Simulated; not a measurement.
# K2O3Cl4, PBE: a self-consistent calculation at fixed positions

Program: an electronic-structure code (development build), plane waves with its own PAW datasets. The cell is a known structure type with other elements put in, then strained and with its atoms displaced. It was generated, and needn't be a real material.

## Input

Lengths are in Å, energies in eV and positions fractional. Keys for the starting density, mixing and convergence are left out.

```yaml
crystal:
  lattice:
    - [-3.355033, 3.324658, 4.521746]
    - [3.537467, -3.394163, 4.722992]
    - [3.472157, 3.511287, -4.577266]
  atoms:
    - { symbol: K, position: [0.738212, 0.224615, 0.48556] }
    - { symbol: K, position: [0.232738, 0.751783, 0.485314] }
    - { symbol: O, position: [0.992575, 0.993727, 0.003347] }
    - { symbol: O, position: [0.221311, 0.194986, 0.017895] }
    - { symbol: O, position: [0.794697, 0.781611, 0.982011] }
    - { symbol: Cl, position: [0.225393, 0.20709, 0.465831] }
    - { symbol: Cl, position: [0.211564, 0.768669, 0.957885] }
    - { symbol: Cl, position: [0.782074, 0.790781, 0.558041] }
    - { symbol: Cl, position: [0.74099, 0.268056, 0.000929] }
kpoints:
  mp_grid: { grid: [4, 3, 4], shift: [0.0, 0.0, 0.5] }
magnetization:
  spin_polarized: false
scf:
  occupations: { method: fermi_dirac }
  lower_state_search: "off"
hamiltonian:
  pseudopotentials: { kind: paw }
  xc: pbe
basis:
  ecutwfc: 420
```

## Result

- Free energy: -9087.5974 eV per cell, -1009.7330 eV per atom (its zero depends on the PAW datasets)
- Energy extrapolated to zero smearing: -9087.3690 eV per cell
- Valence electrons: 64
- k-points at the start of the run: 24
- Spin: not polarised

Electrons near each atom are the smooth valence density's integral over a sphere (radii in Å: K 1.40, O 0.95, Cl 1.28). The spheres may overlap, only waves up to 11 Å⁻¹ are summed, and the values aren't ionic charges.

| Atom | Electrons |
|---|---|
| K 1 | 7.79 |
| K 2 | 7.80 |
| O 3 | 5.16 |
| O 4 | 5.21 |
| O 5 | 5.23 |
| Cl 6 | 6.02 |
| Cl 7 | 6.01 |
| Cl 8 | 6.02 |
| Cl 9 | 6.01 |

Long-wave Fourier components of the smooth valence density, as its integral over the cell times exp(-iG·r), in electrons:

| h k l | d, Å | Re | Im |
|---|---|---|---|
| 0 1 0 | 5.694 | 12.6 | 0.42 |
| 0 1 -1 | 5.537 | 9.97 | 0.21 |
| 1 0 -1 | 5.474 | 9.49 | 0.34 |
| 1 0 0 | 5.450 | 11.0 | 0.32 |
| 0 0 1 | 4.976 | 2.35 | 0.78 |
| 1 -1 0 | 4.808 | 2.46 | -4.62 |
| 1 1 -1 | 4.619 | 3.64 | -1.05 |
| 1 -1 -1 | 3.501 | 9.10 | -3.32 |
| 1 -1 1 | 3.416 | 9.38 | -2.17 |
| 1 1 0 | 3.414 | 7.85 | 2.40 |
| 0 2 -1 | 3.399 | 8.25 | 3.49 |
| 1 1 -2 | 3.357 | 8.12 | -2.55 |
| 2 0 -1 | 3.267 | 7.38 | 1.21 |
| 0 1 1 | 3.017 | 0.02 | 0.21 |

This state isn't known to be the ground state.
